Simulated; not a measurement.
# H8Li4Ca4, PBE: a self-consistent calculation at fixed positions

Program: an electronic-structure code (development build), plane waves with its own PAW datasets. The cell is a known structure type with other elements put in, then strained and with its atoms displaced. It was generated, and needn't be a real material.

## Input

Lengths are in Å, energies in eV and positions fractional. Keys for the starting density, mixing and convergence are left out.

```yaml
crystal:
  lattice:
    - [7.164518, -0.103872, 0.077957]
    - [-0.049463, 3.38006, 0.012257]
    - [0.10443, 0.03448, 9.66113]
  atoms:
    - { symbol: H, position: [0.254896, 0.320909, 0.420286] }
    - { symbol: H, position: [0.238441, 0.731889, 0.915972] }
    - { symbol: H, position: [0.722139, 0.259236, 0.067736] }
    - { symbol: H, position: [0.760705, 0.719077, 0.544324] }
    - { symbol: Li, position: [0.975772, 0.332153, 0.627878] }
    - { symbol: Li, position: [0.528725, 0.717843, 0.113679] }
    - { symbol: Li, position: [0.537201, 0.157076, 0.872334] }
    - { symbol: Li, position: [0.040994, 0.831868, 0.386923] }
    - { symbol: H, position: [0.706381, 0.302765, 0.68906] }
    - { symbol: H, position: [0.860058, 0.782601, 0.176681] }
    - { symbol: H, position: [0.132616, 0.245228, 0.824586] }
    - { symbol: H, position: [0.368459, 0.690966, 0.317508] }
    - { symbol: Ca, position: [0.133754, 0.183782, 0.118537] }
    - { symbol: Ca, position: [0.395602, 0.780978, 0.635402] }
    - { symbol: Ca, position: [0.624676, 0.219644, 0.336238] }
    - { symbol: Ca, position: [0.844416, 0.820678, 0.850762] }
kpoints:
  mp_grid: { grid: [3, 5, 2], shift: [0.0, 0.5, 0.0] }
magnetization:
  spin_polarized: false
scf:
  occupations: { method: fermi_dirac }
  lower_state_search: "off"
hamiltonian:
  pseudopotentials: { kind: paw }
  xc: pbe
basis:
  ecutwfc: 420
```

## Result

- Free energy: -8211.0166 eV per cell, -513.1885 eV per atom (its zero depends on the PAW datasets)
- Energy extrapolated to zero smearing: -8210.9121 eV per cell
- Valence electrons: 60
- k-points at the start of the run: 16
- Spin: not polarised

Electrons near each atom are the smooth valence density's integral over a sphere (radii in Å: H 0.66, Li 1.40, Ca 1.40). The spheres may overlap, only waves up to 11 Å⁻¹ are summed, and the values aren't ionic charges.

| Atom | Electrons |
|---|---|
| H 1 | 0.55 |
| H 2 | 0.54 |
| H 3 | 0.57 |
| H 4 | 0.56 |
| Li 5 | 2.63 |
| Li 6 | 2.64 |
| Li 7 | 2.69 |
| Li 8 | 2.51 |
| H 9 | 0.59 |
| H 10 | 0.57 |
| H 11 | 0.55 |
| H 12 | 0.56 |
| Ca 13 | 8.40 |
| Ca 14 | 8.39 |
| Ca 15 | 8.43 |
| Ca 16 | 8.48 |

Long-wave Fourier components of the smooth valence density, as its integral over the cell times exp(-iG·r), in electrons:

| h k l | d, Å | Re | Im |
|---|---|---|---|
| 0 0 1 | 9.659 | 1.47 | 0.53 |
| 1 0 0 | 7.161 | -2.15 | 2.61 |
| 1 0 1 | 5.814 | 5.88 | 1.36 |
| 1 0 -1 | 5.693 | 9.36 | 0.00 |
| 0 0 2 | 4.830 | -5.69 | -0.57 |
| 1 0 2 | 4.045 | -11.6 | -3.87 |
| 1 0 -2 | 3.964 | 15.4 | -3.66 |
| 2 0 0 | 3.580 | 1.88 | -2.58 |
| 2 0 1 | 3.381 | -19.3 | -3.75 |
| 0 1 0 | 3.379 | 7.12 | 0.33 |
| 2 0 -1 | 3.334 | 14.0 | -2.96 |
| 0 0 3 | 3.220 | 1.04 | -0.70 |
| 0 1 1 | 3.197 | -8.20 | -1.50 |
| 0 1 -1 | 3.182 | 13.8 | -1.53 |

This state isn't known to be the ground state.
